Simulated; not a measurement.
# Mo4Se8Ga, BLYP: a self-consistent calculation at fixed positions

Program: an electronic-structure code (development build), plane waves with its own PAW datasets. The cell matches entry 4003985 of the Crystallography Open Database, at 1.043 times its volume per atom.

## Input

Lengths are in Å, energies in eV and positions fractional. Keys for the starting density, mixing and convergence are left out.

```yaml
crystal:
  lattice:
    - [0.0, 5.15516293, 5.15516293]
    - [5.15516293, 0.0, 5.15516293]
    - [5.15516293, 5.15516293, 0.0]
  atoms:
    - { symbol: Mo, position: [0.39926, 0.39926, 0.39926] }
    - { symbol: Mo, position: [0.80222, 0.39926, 0.39926] }
    - { symbol: Mo, position: [0.39926, 0.39926, 0.80222] }
    - { symbol: Mo, position: [0.39926, 0.80222, 0.39926] }
    - { symbol: Se, position: [0.63631, 0.63631, 0.63631] }
    - { symbol: Se, position: [0.09107, 0.63631, 0.63631] }
    - { symbol: Se, position: [0.63631, 0.63631, 0.09107] }
    - { symbol: Se, position: [0.63631, 0.09107, 0.63631] }
    - { symbol: Se, position: [0.13649, 0.13649, 0.13649] }
    - { symbol: Se, position: [0.59053, 0.13649, 0.13649] }
    - { symbol: Se, position: [0.13649, 0.13649, 0.59053] }
    - { symbol: Se, position: [0.13649, 0.59053, 0.13649] }
    - { symbol: Ga, position: [0.0, 0.0, 0.0] }
kpoints:
  mp_grid: { grid: [3, 3, 3], shift: [0.0, 0.0, 0.0] }
magnetization:
  spin_polarized: false
scf:
  occupations: { method: gaussian, width: 0.0676 }
  lower_state_search: "off"
hamiltonian:
  pseudopotentials: { kind: paw }
  xc: blyp
basis:
  ecutwfc: 420
```

## Result

- Free energy: -67517.7019 eV per cell, -5193.6694 eV per atom (its zero depends on the PAW datasets)
- Energy extrapolated to zero smearing: -67517.6784 eV per cell
- Valence electrons: 197
- k-points at the start of the run: 4
- Spin: not polarised

Electrons near each atom are the smooth valence density's integral over a sphere (radii in Å: Mo 1.40, Se 1.40, Ga 1.40). The spheres may overlap, only waves up to 11 Å⁻¹ are summed, and the values aren't ionic charges.

| Atom | Electrons |
|---|---|
| Mo 1 | 12.70 |
| Mo 2 | 12.70 |
| Mo 3 | 12.70 |
| Mo 4 | 12.70 |
| Se 5 | 15.23 |
| Se 6 | 15.23 |
| Se 7 | 15.23 |
| Se 8 | 15.23 |
| Se 9 | 15.13 |
| Se 10 | 15.13 |
| Se 11 | 15.13 |
| Se 12 | 15.13 |
| Ga 13 | 12.19 |

Long-wave Fourier components of the smooth valence density, as its integral over the cell times exp(-iG·r), in electrons:

| h k l | d, Å | Re | Im |
|---|---|---|---|
| 0 0 1 | 5.953 | -13.3 | -9.81 |
| 0 1 0 | 5.953 | -13.3 | -9.81 |
| 1 0 0 | 5.953 | -13.3 | -9.81 |
| 1 1 1 | 5.953 | -13.3 | 9.81 |
| 0 1 1 | 5.155 | 8.93 | 0.00 |
| 1 0 1 | 5.155 | 8.93 | 0.00 |
| 1 1 0 | 5.155 | 8.93 | 0.00 |
| 1 2 1 | 3.645 | 15.2 | 0.00 |
| 2 1 1 | 3.645 | 15.2 | 0.00 |
| 0 1 -1 | 3.645 | 15.2 | 0.00 |
| 1 0 -1 | 3.645 | 15.2 | 0.00 |
| 1 1 2 | 3.645 | 15.2 | 0.00 |
| 1 -1 0 | 3.645 | 15.2 | 0.00 |
| 0 1 2 | 3.109 | 15.8 | -10.6 |

This state isn't known to be the ground state.
